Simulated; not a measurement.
# Ir4Pt2, PBE: a self-consistent calculation at fixed positions

Program: an electronic-structure code (development build), plane waves with its own PAW datasets. The cell is a known structure type with other elements put in, at an estimated volume. It was generated, and needn't be a real material.

## Input

Lengths are in Å, energies in eV and positions fractional. Keys for the starting density, mixing and convergence are left out.

```yaml
crystal:
  lattice:
    - [0.0, 3.456192, 3.456192]
    - [3.456192, 0.0, 3.456192]
    - [3.456192, 3.456192, 0.0]
  atoms:
    - { symbol: Ir, position: [0.625, 0.625, 0.625] }
    - { symbol: Ir, position: [0.125, 0.625, 0.625] }
    - { symbol: Ir, position: [0.625, 0.625, 0.125] }
    - { symbol: Ir, position: [0.625, 0.125, 0.625] }
    - { symbol: Pt, position: [0.0, 0.0, 0.0] }
    - { symbol: Pt, position: [0.25, 0.25, 0.25] }
kpoints:
  mp_grid: { grid: [5, 5, 5], shift: [0.0, 0.0, 0.0] }
magnetization:
  spin_polarized: false
scf:
  occupations: { method: methfessel_paxton, width: 0.0116 }
  lower_state_search: "off"
hamiltonian:
  pseudopotentials: { kind: paw }
  xc: pbe
basis:
  ecutwfc: 420
```

## Result

- Free energy: -72781.2978 eV per cell, -12130.2163 eV per atom (its zero depends on the PAW datasets)
- Energy extrapolated to zero smearing: -72781.2978 eV per cell
- Valence electrons: 104
- k-points at the start of the run: 10
- Spin: not polarised

Electrons near each atom are the smooth valence density's integral over a sphere (radii in Å: Ir 1.40, Pt 1.40). The spheres may overlap, only waves up to 11 Å⁻¹ are summed, and the values aren't ionic charges.

| Atom | Electrons |
|---|---|
| Ir 1 | 16.79 |
| Ir 2 | 16.79 |
| Ir 3 | 16.79 |
| Ir 4 | 16.79 |
| Pt 5 | 17.03 |
| Pt 6 | 17.03 |

Long-wave Fourier components of the smooth valence density, as its integral over the cell times exp(-iG·r), in electrons:

| h k l | d, Å | Re | Im |
|---|---|---|---|
| 0 1 0 | 3.991 | -4.13 | 4.13 |
| 1 0 0 | 3.991 | -4.13 | 4.13 |
| 1 1 1 | 3.991 | -4.13 | -4.13 |
| 0 0 1 | 3.991 | -4.13 | 4.13 |
| 1 2 1 | 2.444 | 17.2 | 0.00 |
| 2 1 1 | 2.444 | 17.2 | 0.00 |
| 0 1 -1 | 2.444 | 17.2 | 0.00 |
| 1 0 -1 | 2.444 | 17.2 | 0.00 |
| 1 1 2 | 2.444 | 17.2 | 0.00 |
| 1 -1 0 | 2.444 | 17.2 | 0.00 |
| 0 2 1 | 2.084 | 15.5 | 15.5 |
| 2 0 1 | 2.084 | 15.5 | 15.5 |
| 2 2 1 | 2.084 | 15.5 | -15.5 |
| 0 1 2 | 2.084 | 15.5 | 15.5 |

This state isn't known to be the ground state.
